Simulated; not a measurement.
# Pb3Y, r2SCAN: a self-consistent calculation at fixed positions

Program: an electronic-structure code (development build), plane waves with its own PAW datasets. The cell is a known structure type with other elements put in, then strained and with its atoms displaced. It was generated, and needn't be a real material.

## Input

Lengths are in Å, energies in eV and positions fractional. Keys for the starting density, mixing and convergence are left out.

```yaml
crystal:
  lattice:
    - [4.915677, 0.050769, 0.112011]
    - [0.050769, 5.066979, 0.020394]
    - [0.112011, 0.020394, 4.884861]
  atoms:
    - { symbol: Pb, position: [0.005096, 0.530404, 0.526715] }
    - { symbol: Pb, position: [0.510905, 0.976067, 0.517984] }
    - { symbol: Pb, position: [0.520597, 0.521541, 0.968667] }
    - { symbol: "Y", position: [0.040811, 0.018908, 0.998297] }
kpoints:
  mp_grid: { grid: [4, 4, 4], shift: [0.0, 0.0, 0.0] }
magnetization:
  spin_polarized: false
scf:
  occupations: { method: fermi_dirac }
  lower_state_search: "off"
hamiltonian:
  pseudopotentials: { kind: paw }
  xc: r2scan
basis:
  ecutwfc: 500
```

## Result

- Free energy: -39623.4901 eV per cell, -9905.8725 eV per atom (its zero depends on the PAW datasets)
- Energy extrapolated to zero smearing: -39623.4547 eV per cell
- Valence electrons: 53
- k-points at the start of the run: 36
- Spin: not polarised

Electrons near each atom are the smooth valence density's integral over a sphere (radii in Å: Pb 1.40, Y 1.40). The spheres may overlap, only waves up to 11 Å⁻¹ are summed, and the values aren't ionic charges.

| Atom | Electrons |
|---|---|
| Pb 1 | 12.05 |
| Pb 2 | 12.06 |
| Pb 3 | 12.05 |
| Y 4 | 8.71 |

Long-wave Fourier components of the smooth valence density, as its integral over the cell times exp(-iG·r), in electrons:

| h k l | d, Å | Re | Im |
|---|---|---|---|
| 0 1 0 | 5.066 | -2.83 | 4.24 |
| 1 0 0 | 4.911 | -3.09 | -0.23 |
| 0 0 1 | 4.881 | -2.94 | 5.20 |
| 1 1 0 | 3.562 | -3.19 | -3.31 |
| 1 0 1 | 3.544 | -2.82 | -1.90 |
| 0 1 1 | 3.528 | -3.26 | -4.52 |
| 0 1 -1 | 3.502 | -1.99 | -0.42 |
| 1 -1 0 | 3.491 | -2.46 | -0.29 |
| 1 0 -1 | 3.386 | -2.40 | 0.36 |
| 1 1 1 | 2.931 | 26.0 | -5.30 |
| 1 -1 1 | 2.877 | 25.8 | -1.59 |
| 1 1 -1 | 2.826 | 24.6 | -3.97 |
| 1 -1 -1 | 2.804 | 24.9 | -0.53 |
| 0 2 0 | 2.533 | 21.5 | -3.04 |

This state isn't known to be the ground state.
